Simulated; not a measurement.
# Br8Pa2, r2SCAN: a self-consistent calculation at fixed positions

Program: an electronic-structure code (development build), plane waves with its own PAW datasets. The cell matches entry 1527192 of the Crystallography Open Database, at 0.993 times its volume per atom.

## Input

Lengths are in Å, energies in eV and positions fractional. Keys for the starting density, mixing and convergence are left out.

```yaml
crystal:
  lattice:
    - [-4.401372, 4.401372, 3.968916]
    - [4.401372, -4.401372, 3.968916]
    - [4.401372, 4.401372, -3.968916]
  atoms:
    - { symbol: Br, position: [0.361, 0.804, 0.557] }
    - { symbol: Br, position: [0.804, 0.747, 0.443] }
    - { symbol: Br, position: [0.747, 0.804, 0.943] }
    - { symbol: Br, position: [0.804, 0.361, 0.057] }
    - { symbol: Br, position: [0.639, 0.196, 0.443] }
    - { symbol: Br, position: [0.196, 0.639, 0.943] }
    - { symbol: Br, position: [0.253, 0.196, 0.057] }
    - { symbol: Br, position: [0.196, 0.253, 0.557] }
    - { symbol: Pa, position: [0.125, 0.875, 0.25] }
    - { symbol: Pa, position: [0.875, 0.125, 0.75] }
kpoints:
  mp_grid: { grid: [3, 3, 3], shift: [0.0, 0.0, 0.0] }
magnetization:
  spin_polarized: false
scf:
  occupations: { method: gaussian, width: 0.0101 }
  lower_state_search: "off"
hamiltonian:
  pseudopotentials: { kind: paw }
  xc: r2scan
basis:
  ecutwfc: 500
```

## Result

- Free energy: -49673.8001 eV per cell, -4967.3800 eV per atom (its zero depends on the PAW datasets)
- Energy extrapolated to zero smearing: -49673.7998 eV per cell
- Valence electrons: 82
- k-points at the start of the run: 6
- Spin: not polarised

Electrons near each atom are the smooth valence density's integral over a sphere (radii in Å: Br 1.40, Pa 1.40). The spheres may overlap, only waves up to 11 Å⁻¹ are summed, and the values aren't ionic charges.

| Atom | Electrons |
|---|---|
| Br 1 | 6.17 |
| Br 2 | 6.17 |
| Br 3 | 6.17 |
| Br 4 | 6.17 |
| Br 5 | 6.17 |
| Br 6 | 6.17 |
| Br 7 | 6.17 |
| Br 8 | 6.17 |
| Pa 9 | 9.64 |
| Pa 10 | 9.64 |

Long-wave Fourier components of the smooth valence density, as its integral over the cell times exp(-iG·r), in electrons:

| h k l | d, Å | Re | Im |
|---|---|---|---|
| 0 1 0 | 5.895 | 13.4 | 0.00 |
| 0 1 -1 | 5.895 | -13.4 | 0.00 |
| 1 0 0 | 5.895 | 13.4 | 0.00 |
| 1 0 -1 | 5.895 | 13.4 | 0.00 |
| 1 -1 1 | 4.401 | -19.5 | 0.00 |
| 1 -1 -1 | 4.401 | 19.5 | 0.00 |
| 0 1 1 | 3.527 | -0.17 | 0.00 |
| 0 1 -2 | 3.527 | 0.17 | 0.00 |
| 1 0 1 | 3.527 | 0.17 | 0.00 |
| 1 0 -2 | 3.527 | 0.17 | 0.00 |
| 1 -2 0 | 3.527 | 0.17 | 0.00 |
| 1 -2 1 | 3.527 | 0.17 | 0.00 |
| 2 -1 0 | 3.527 | 0.17 | 0.00 |
| 2 -1 -1 | 3.527 | -0.17 | 0.00 |

This state isn't known to be the ground state.
